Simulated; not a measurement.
# F6MnCs2K, PBE: a self-consistent calculation at fixed positions

Program: an electronic-structure code (development build), plane waves with its own PAW datasets. The cell is a crystal's, with a point defect. It was generated, and needn't be a real material.

## Input

Lengths are in Å, energies in eV and positions fractional. Keys for the starting density, mixing and convergence are left out.

```yaml
crystal:
  lattice:
    - [0.10145, 6.061961, 0.03554]
    - [6.247776, 0.10145, -0.042812]
    - [3.205995, 3.055654, -4.432214]
  atoms:
    - { symbol: F, position: [0.23116, 0.204996, 0.568594] }
    - { symbol: F, position: [0.780519, 0.789173, 0.457259] }
    - { symbol: F, position: [0.216228, 0.194459, 0.010199] }
    - { symbol: F, position: [0.200973, 0.778074, 0.023568] }
    - { symbol: Mn, position: [0.795219, 0.798541, 0.998193] }
    - { symbol: F, position: [0.787178, 0.236448, 0.990024] }
    - { symbol: Cs, position: [0.271176, 0.756956, 0.499392] }
    - { symbol: Cs, position: [0.746887, 0.235734, 0.492865] }
    - { symbol: F, position: [0.024813, 0.004264, 0.008271] }
    - { symbol: K, position: [0.494143, 0.470205, 0.01736] }
kpoints:
  mp_grid: { grid: [4, 4, 4], shift: [0.0, 0.0, 0.5] }
magnetization:
  spin_polarized: false
scf:
  occupations: { method: fermi_dirac }
  lower_state_search: "off"
hamiltonian:
  pseudopotentials: { kind: paw }
  xc: pbe
basis:
  ecutwfc: 420
```

## Result

- Free energy: -21619.5082 eV per cell, -2161.9508 eV per atom (its zero depends on the PAW datasets)
- Energy extrapolated to zero smearing: -21619.2385 eV per cell
- Valence electrons: 84
- k-points at the start of the run: 32
- Spin: not polarised

Electrons near each atom are the smooth valence density's integral over a sphere (radii in Å: F 0.96, Mn 1.40, Cs 1.40, K 1.40). The spheres may overlap, only waves up to 11 Å⁻¹ are summed, and the values aren't ionic charges.

| Atom | Electrons |
|---|---|
| F 1 | 6.65 |
| F 2 | 6.65 |
| F 3 | 6.64 |
| F 4 | 6.62 |
| Mn 5 | 14.00 |
| F 6 | 6.64 |
| Cs 7 | 6.70 |
| Cs 8 | 6.70 |
| F 9 | 6.56 |
| K 10 | 8.04 |

Long-wave Fourier components of the smooth valence density, as its integral over the cell times exp(-iG·r), in electrons:

| h k l | d, Å | Re | Im |
|---|---|---|---|
| 0 1 1 | 5.138 | 7.93 | 4.43 |
| 0 1 0 | 5.070 | 11.4 | 4.48 |
| 1 0 0 | 5.029 | 8.78 | 4.78 |
| 1 0 1 | 4.973 | 9.32 | 4.69 |
| 0 0 1 | 4.428 | 21.4 | -1.11 |
| 1 1 1 | 4.422 | 11.9 | 1.24 |
| 1 -1 0 | 4.278 | 21.8 | -3.17 |
| 1 1 2 | 3.131 | 3.14 | 2.91 |
| 1 1 0 | 3.127 | 3.94 | 3.03 |
| 0 2 1 | 3.122 | 4.16 | 4.81 |
| 1 -1 -1 | 3.105 | 12.3 | -3.06 |
| 1 -1 1 | 3.049 | 11.6 | -2.41 |
| 2 0 1 | 3.030 | 2.91 | -0.95 |
| 1 2 2 | 2.687 | -7.53 | -5.17 |

This state isn't known to be the ground state.
